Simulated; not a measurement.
# Gd4Ge4Rh2, PBE +U: a self-consistent calculation at fixed positions

Program: an electronic-structure code (development build), plane waves with its own PAW datasets. The cell is a known structure type with other elements put in, at an estimated volume. It was generated, and needn't be a real material.

## Input

Lengths are in Å, energies in eV and positions fractional. Keys for the starting density, mixing and convergence are left out.

```yaml
crystal:
  lattice:
    - [0.0, 4.40061601, 0.0]
    - [5.34516693, -2.20030851, 0.0]
    - [-0.63020028, 2.20030851, -9.39916699]
  atoms:
    - { symbol: Gd, position: [0.189, 0.26226, 0.88426] }
    - { symbol: Gd, position: [0.811, 0.73774, 0.11574] }
    - { symbol: Ge, position: [0.35428, 0.26256, 0.554] }
    - { symbol: Ge, position: [0.64572, 0.73744, 0.446] }
    - { symbol: Ge, position: [0.4773, 0.8403, 0.8857] }
    - { symbol: Ge, position: [0.5227, 0.1597, 0.1143] }
    - { symbol: Rh, position: [0.27258, 0.88199, 0.33683] }
    - { symbol: Rh, position: [0.72742, 0.11801, 0.66317] }
    - { symbol: Gd, position: [0.00833, 0.68697, 0.67031] }
    - { symbol: Gd, position: [0.99167, 0.31303, 0.32969] }
kpoints:
  mp_grid: { grid: [5, 4, 2], shift: [0.0, 0.0, 0.0] }
magnetization:
  spin_polarized: true
scf:
  occupations: { method: gaussian, width: 0.0175 }
hamiltonian:
  pseudopotentials: { kind: paw }
  xc: pbe
  hubbard:
    projectors: all-electron-ortho-atomic
    sites: [{ species: Gd, l: f, u_eff: 6.73 }]
basis:
  ecutwfc: 420
```

## Result

- Free energy: -67322.8180 eV per cell, -6732.2818 eV per atom (its zero depends on the PAW datasets)
- Energy extrapolated to zero smearing: -67322.8178 eV per cell
- Valence electrons: 162
- k-points at the start of the run: 22
- Spin: collinear
- Total spin moment of the cell: about 28.6 μB

Electrons near each atom are the smooth valence density's integral over a sphere (radii in Å: Gd 1.40, Ge 1.40, Rh 1.40). The spheres may overlap, only waves up to 11 Å⁻¹ are summed, and the values aren't ionic charges. The spin moments are the program's own, from other spheres that don't overlap.

| Atom | Electrons | Spin moment, μB |
|---|---|---|
| Gd 1 | 15.69 | 7.13 |
| Gd 2 | 15.69 | 7.13 |
| Ge 3 | 12.99 | -0.02 |
| Ge 4 | 12.99 | -0.02 |
| Ge 5 | 13.02 | -0.05 |
| Ge 6 | 13.02 | -0.05 |
| Rh 7 | 16.29 | -0.13 |
| Rh 8 | 16.29 | -0.13 |
| Gd 9 | 15.69 | 7.08 |
| Gd 10 | 15.69 | 7.08 |

Long-wave Fourier components of the smooth valence density, as its integral over the cell times exp(-iG·r), in electrons:

| h k l | d, Å | Re | Im |
|---|---|---|---|
| 0 0 1 | 9.399 | -12.9 | 0.00 |
| 0 1 0 | 5.333 | 19.3 | 0.00 |
| 0 1 -1 | 4.778 | -2.64 | 0.00 |
| 0 0 2 | 4.700 | -3.21 | 0.00 |
| 0 1 1 | 4.511 | 10.9 | 0.00 |
| 1 0 0 | 3.997 | -4.35 | 0.00 |
| 1 -1 1 | 3.997 | -4.35 | 0.00 |
| 1 -1 0 | 3.955 | -4.24 | 0.00 |
| 1 0 1 | 3.955 | -4.24 | 0.00 |
| 0 1 -2 | 3.649 | 0.25 | 0.00 |
| 1 -1 2 | 3.453 | -9.03 | 0.00 |
| 1 0 -1 | 3.453 | -9.03 | 0.00 |
| 0 1 2 | 3.414 | -7.37 | 0.00 |
| 1 -1 -1 | 3.373 | 11.0 | 0.00 |

A later search on this cell and these settings reached a lower state, so the state above isn't the ground state.
